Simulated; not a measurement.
# FeMgO3, r2SCAN with spin-orbit coupling: a self-consistent calculation at fixed positions

Program: an electronic-structure code (development build), plane waves with its own PAW datasets. The cell is a known structure type with other elements put in, at an estimated volume. It was generated, and needn't be a real material.

## Input

Lengths are in Å, energies in eV and positions fractional. Keys for the starting density, mixing and convergence are left out.

```yaml
crystal:
  lattice:
    - [3.668327, 0.0, 0.0]
    - [0.0, 3.668327, 0.0]
    - [0.0, 0.0, 3.668327]
  atoms:
    - { symbol: Fe, position: [0.0, 0.0, 0.0], spin: 4, spin_axis: [0.0, 0.0, 1.0] }
    - { symbol: Mg, position: [0.5, 0.5, 0.5] }
    - { symbol: O, position: [0.5, 0.0, 0.0] }
    - { symbol: O, position: [0.0, 0.5, 0.0] }
    - { symbol: O, position: [0.0, 0.0, 0.5] }
kpoints:
  mp_grid: { grid: [5, 5, 5], shift: [0.5, 0.5, 0.5] }
magnetization:
  noncollinear: true
  spin_orbit: true
scf:
  occupations: { method: fermi_dirac }
hamiltonian:
  pseudopotentials: { kind: paw_fr }
  xc: r2scan
basis:
  ecutwfc: 500
```

## Result

- Free energy: -8117.1112 eV per cell, -1623.4222 eV per atom (its zero depends on the PAW datasets)
- Energy extrapolated to zero smearing: -8117.0954 eV per cell
- Valence electrons: 44
- k-points at the start of the run: 18
- Spin: spinor wavefunctions
- Total spin moment of the cell: about (0.0, 0.0, 3.7) μB

Electrons near each atom are the smooth valence density's integral over a sphere (radii in Å: Fe 1.40, Mg 1.40, O 0.95). The spheres may overlap, only waves up to 11 Å⁻¹ are summed, and the values aren't ionic charges. The spin moments are the program's own, under a smooth weight round each atom that overlaps its neighbours', so an atom can show some of a neighbour's spin and they needn't add up to the total.

| Atom | Electrons | Spin moment (x, y, z), μB |
|---|---|---|
| Fe 1 | 17.60 | 0.00, 0.00, 3.09 |
| Mg 2 | 8.55 | 0.00, 0.00, 0.02 |
| O 3 | 5.79 | 0.00, 0.00, 0.56 |
| O 4 | 5.79 | 0.00, 0.00, 0.56 |
| O 5 | 5.79 | 0.00, 0.00, 0.56 |

Long-wave Fourier components of the smooth valence density, as its integral over the cell times exp(-iG·r), in electrons:

| h k l | d, Å | Re | Im |
|---|---|---|---|
| 0 0 1 | 3.668 | 9.75 | 0.00 |
| 0 1 0 | 3.668 | 9.75 | 0.00 |
| 1 0 0 | 3.668 | 9.75 | 0.00 |
| 0 1 1 | 2.594 | 12.7 | 0.00 |
| 0 1 -1 | 2.594 | 12.7 | 0.00 |
| 1 0 1 | 2.594 | 12.7 | 0.00 |
| 1 0 -1 | 2.594 | 12.7 | 0.00 |
| 1 1 0 | 2.594 | 12.7 | 0.00 |
| 1 -1 0 | 2.594 | 12.7 | 0.00 |
| 1 1 1 | 2.118 | -7.03 | 0.00 |
| 1 1 -1 | 2.118 | -7.03 | 0.00 |
| 1 -1 1 | 2.118 | -7.03 | 0.00 |
| 1 -1 -1 | 2.118 | -7.03 | 0.00 |
| 0 0 2 | 1.834 | 21.1 | 0.00 |

This state isn't known to be the ground state.
